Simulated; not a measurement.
# Bi3Ba2, PBE: a self-consistent calculation at fixed positions

Program: an electronic-structure code (development build), plane waves with its own PAW datasets. The cell is strained, with displaced atoms. It was generated, and needn't be a real material.

## Input

Lengths are in Å, energies in eV and positions fractional. Keys for the starting density, mixing and convergence are left out.

```yaml
crystal:
  lattice:
    - [-2.417877, 4.012177, 5.017825]
    - [4.83347, 0.003025, -0.003523]
    - [2.422892, 4.014967, -5.017637]
  atoms:
    - { symbol: Bi, position: [0.005611, 0.064768, 0.017425] }
    - { symbol: Bi, position: [0.658239, 0.562322, 0.626851] }
    - { symbol: Bi, position: [0.250469, 0.495278, 0.323051] }
    - { symbol: Ba, position: [0.679687, 0.192701, 0.306423] }
    - { symbol: Ba, position: [0.277543, 0.771539, 0.721053] }
kpoints:
  mp_grid: { grid: [3, 4, 3], shift: [0.0, 0.0, 0.0] }
magnetization:
  spin_polarized: false
scf:
  occupations: { method: fermi_dirac }
  lower_state_search: "off"
hamiltonian:
  pseudopotentials: { kind: paw }
  xc: pbe
basis:
  ecutwfc: 420
```

## Result

- Free energy: -49091.5728 eV per cell, -9818.3146 eV per atom (its zero depends on the PAW datasets)
- Energy extrapolated to zero smearing: -49091.5469 eV per cell
- Valence electrons: 65
- k-points at the start of the run: 19
- Spin: not polarised

Electrons near each atom are the smooth valence density's integral over a sphere (radii in Å: Bi 1.40, Ba 1.40). The spheres may overlap, only waves up to 11 Å⁻¹ are summed, and the values aren't ionic charges.

| Atom | Electrons |
|---|---|
| Bi 1 | 12.79 |
| Bi 2 | 13.01 |
| Bi 3 | 12.95 |
| Ba 4 | 7.42 |
| Ba 5 | 7.38 |

Long-wave Fourier components of the smooth valence density, as its integral over the cell times exp(-iG·r), in electrons:

| h k l | d, Å | Re | Im |
|---|---|---|---|
| 1 0 0 | 6.268 | 1.26 | -3.03 |
| 0 0 1 | 6.268 | -5.89 | -3.31 |
| 1 0 -1 | 5.016 | 23.0 | 1.33 |
| 1 -1 -1 | 4.357 | -7.27 | -1.20 |
| 0 1 0 | 4.352 | -8.15 | -0.15 |
| 0 1 1 | 4.143 | 6.70 | -5.70 |
| 1 -1 0 | 4.138 | 8.04 | 8.10 |
| 1 0 1 | 4.014 | 9.13 | -6.52 |
| 1 -1 -2 | 3.196 | 24.3 | 7.61 |
| 2 -1 -1 | 3.194 | 15.9 | 6.74 |
| 1 1 0 | 3.192 | 15.1 | -1.88 |
| 0 1 -1 | 3.190 | 26.1 | -5.30 |
| 2 0 0 | 3.134 | -9.34 | -9.78 |
| 0 0 2 | 3.134 | -3.45 | -2.42 |

This state isn't known to be the ground state.
